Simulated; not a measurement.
# Ir3HfPb4Se4, PBE: a self-consistent calculation at fixed positions

Program: an electronic-structure code (development build), plane waves with its own PAW datasets. The cell is a stack of two films. It was generated, and needn't be a real material.

## Input

Lengths are in Å, energies in eV and positions fractional. Keys for the starting density, mixing and convergence are left out.

```yaml
crystal:
  lattice:
    - [4.10115, 0.021429, -0.013197]
    - [-0.021429, -4.098862, -0.060876]
    - [-0.057754, 0.266423, 18.182672]
  atoms:
    - { symbol: Ir, position: [0.071707, 0.491982, 0.042471] }
    - { symbol: Ir, position: [0.635169, 0.04407, 0.04727] }
    - { symbol: Ir, position: [0.122219, 0.025209, 0.144055] }
    - { symbol: Hf, position: [0.622559, 0.516041, 0.151838] }
    - { symbol: Pb, position: [0.737967, 0.81288, 0.311548] }
    - { symbol: Pb, position: [0.295474, 0.281497, 0.494629] }
    - { symbol: Pb, position: [0.750795, 0.77733, 0.689797] }
    - { symbol: Pb, position: [0.327385, 0.27963, 0.878268] }
    - { symbol: Se, position: [0.301527, 0.2929, 0.309657] }
    - { symbol: Se, position: [0.80055, 0.787785, 0.508576] }
    - { symbol: Se, position: [0.28489, 0.290337, 0.687555] }
    - { symbol: Se, position: [0.762203, 0.779035, 0.871284] }
kpoints:
  mp_grid: { grid: [5, 5, 1], shift: [0.5, 0.5, 0.0] }
magnetization:
  spin_polarized: false
scf:
  occupations: { method: fermi_dirac }
  lower_state_search: "off"
hamiltonian:
  pseudopotentials: { kind: paw }
  xc: pbe
basis:
  ecutwfc: 420
```

## Result

- Free energy: -121030.0343 eV per cell, -10085.8362 eV per atom (its zero depends on the PAW datasets)
- Energy extrapolated to zero smearing: -121029.9013 eV per cell
- Valence electrons: 197
- k-points at the start of the run: 13
- Spin: not polarised

Electrons near each atom are the smooth valence density's integral over a sphere (radii in Å: Ir 1.40, Hf 1.40, Pb 1.40, Se 1.40). The spheres may overlap, only waves up to 11 Å⁻¹ are summed, and the values aren't ionic charges.

| Atom | Electrons |
|---|---|
| Ir 1 | 15.83 |
| Ir 2 | 15.88 |
| Ir 3 | 15.92 |
| Hf 4 | 23.97 |
| Pb 5 | 12.02 |
| Pb 6 | 11.90 |
| Pb 7 | 11.93 |
| Pb 8 | 11.95 |
| Se 9 | 14.99 |
| Se 10 | 15.00 |
| Se 11 | 15.02 |
| Se 12 | 15.00 |

Long-wave Fourier components of the smooth valence density, as its integral over the cell times exp(-iG·r), in electrons:

| h k l | d, Å | Re | Im |
|---|---|---|---|
| 0 0 1 | 18.176 | 26.6 | -22.1 |
| 0 0 2 | 9.088 | 2.35 | -28.8 |
| 0 0 3 | 6.059 | -13.0 | -14.9 |
| 0 0 4 | 4.544 | -15.7 | -6.40 |
| 1 0 0 | 4.101 | -12.3 | 11.3 |
| 0 1 0 | 4.097 | -7.97 | -4.16 |
| 0 1 -1 | 4.023 | 0.14 | -8.21 |
| 1 0 -1 | 4.006 | -2.98 | 4.20 |
| 1 0 1 | 3.995 | 0.98 | 12.4 |
| 0 1 1 | 3.972 | -10.1 | 2.89 |
| 0 1 -2 | 3.777 | 8.33 | -4.78 |
| 1 0 -2 | 3.747 | 7.44 | 7.78 |
| 1 0 2 | 3.729 | 15.7 | 5.39 |
| 0 1 2 | 3.695 | 1.20 | 11.5 |

This state isn't known to be the ground state.
